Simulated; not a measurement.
# CrS2Li, PBE0: a self-consistent calculation at fixed positions

Program: an electronic-structure code (development build), plane waves with its own PAW datasets. The cell is strained, with displaced atoms. It was generated, and needn't be a real material.

## Input

Lengths are in Å, energies in eV and positions fractional. Keys for the starting density, mixing and convergence are left out.

```yaml
crystal:
  lattice:
    - [1.625262, 2.863343, 0.003775]
    - [-1.716753, 2.916165, -0.025028]
    - [0.050172, -0.021374, 5.946014]
  atoms:
    - { symbol: Cr, position: [0.98662, 0.922963, 0.012153], spin: 3.0 }
    - { symbol: S, position: [0.263416, 0.260062, 0.202249], spin: 0.0 }
    - { symbol: S, position: [0.697877, 0.577785, 0.741741], spin: 0.0 }
    - { symbol: Li, position: [0.968601, 0.999874, 0.502888], spin: 0.0 }
kpoints:
  mp_grid: { grid: [4, 4, 2], shift: [0, 0, 0] }
magnetization:
  spin_polarized: true
scf:
  occupations: { method: gaussian, width: 0.0358 }
hamiltonian:
  pseudopotentials: { kind: paw }
  xc: pbe0
basis:
  ecutwfc: 420
```

## Result

The hybrid ran on the mesh above. Its free energy and density were then corrected to a 6×6×3 mesh, by adding the change that a PBE run showed between the two meshes.

- Free energy: -5391.2429 eV per cell, -1347.8107 eV per atom (its zero depends on the PAW datasets)
- Valence electrons: 29
- k-points at the start of the run: 20
- Spin: collinear
- Total spin moment of the cell: about 3.0 μB

Electrons near each atom are the smooth valence density's integral over a sphere (radii in Å: Cr 1.40, S 1.32, Li 1.40). The spheres may overlap, only waves up to 11 Å⁻¹ are summed, and the values aren't ionic charges. The spin moments are the program's own, from other spheres that don't overlap.

| Atom | Electrons | Spin moment, μB |
|---|---|---|
| Cr 1 | 13.71 | 2.55 |
| S 2 | 5.74 | -0.04 |
| S 3 | 5.49 | -0.03 |
| Li 4 | 3.09 | 0.00 |

Long-wave Fourier components of the smooth valence density, as the integral over the cell of the density times exp(-iG·r), in electrons:

| h k l | d, Å | Re | Im |
|---|---|---|---|
| 0 0 1 | 5.945 | 11.0 | -0.60 |
| 0 0 2 | 2.973 | 6.19 | -3.31 |
| 0 1 0 | 2.932 | 7.56 | 2.88 |
| 1 1 0 | 2.889 | 6.57 | 3.13 |
| 1 0 0 | 2.853 | 9.81 | 0.97 |
| 0 1 -1 | 2.649 | 8.55 | 5.59 |
| 0 1 1 | 2.611 | 3.23 | 1.06 |
| 1 1 -1 | 2.605 | 2.22 | 3.31 |
| 1 1 1 | 2.591 | 7.35 | 5.43 |
| 1 0 1 | 2.583 | 2.94 | -1.42 |
| 1 0 -1 | 2.561 | 10.2 | 0.76 |
| 0 1 -2 | 2.107 | 8.61 | 4.48 |
| 1 1 -2 | 2.079 | 7.59 | 5.19 |
| 1 0 2 | 2.070 | 8.20 | -0.31 |

This state isn't known to be the ground state. The atoms' spin moments are those before the correction to the finer mesh. A hybrid can settle in a wrong state on a partly filled d or f shell, so these values are doubtful.
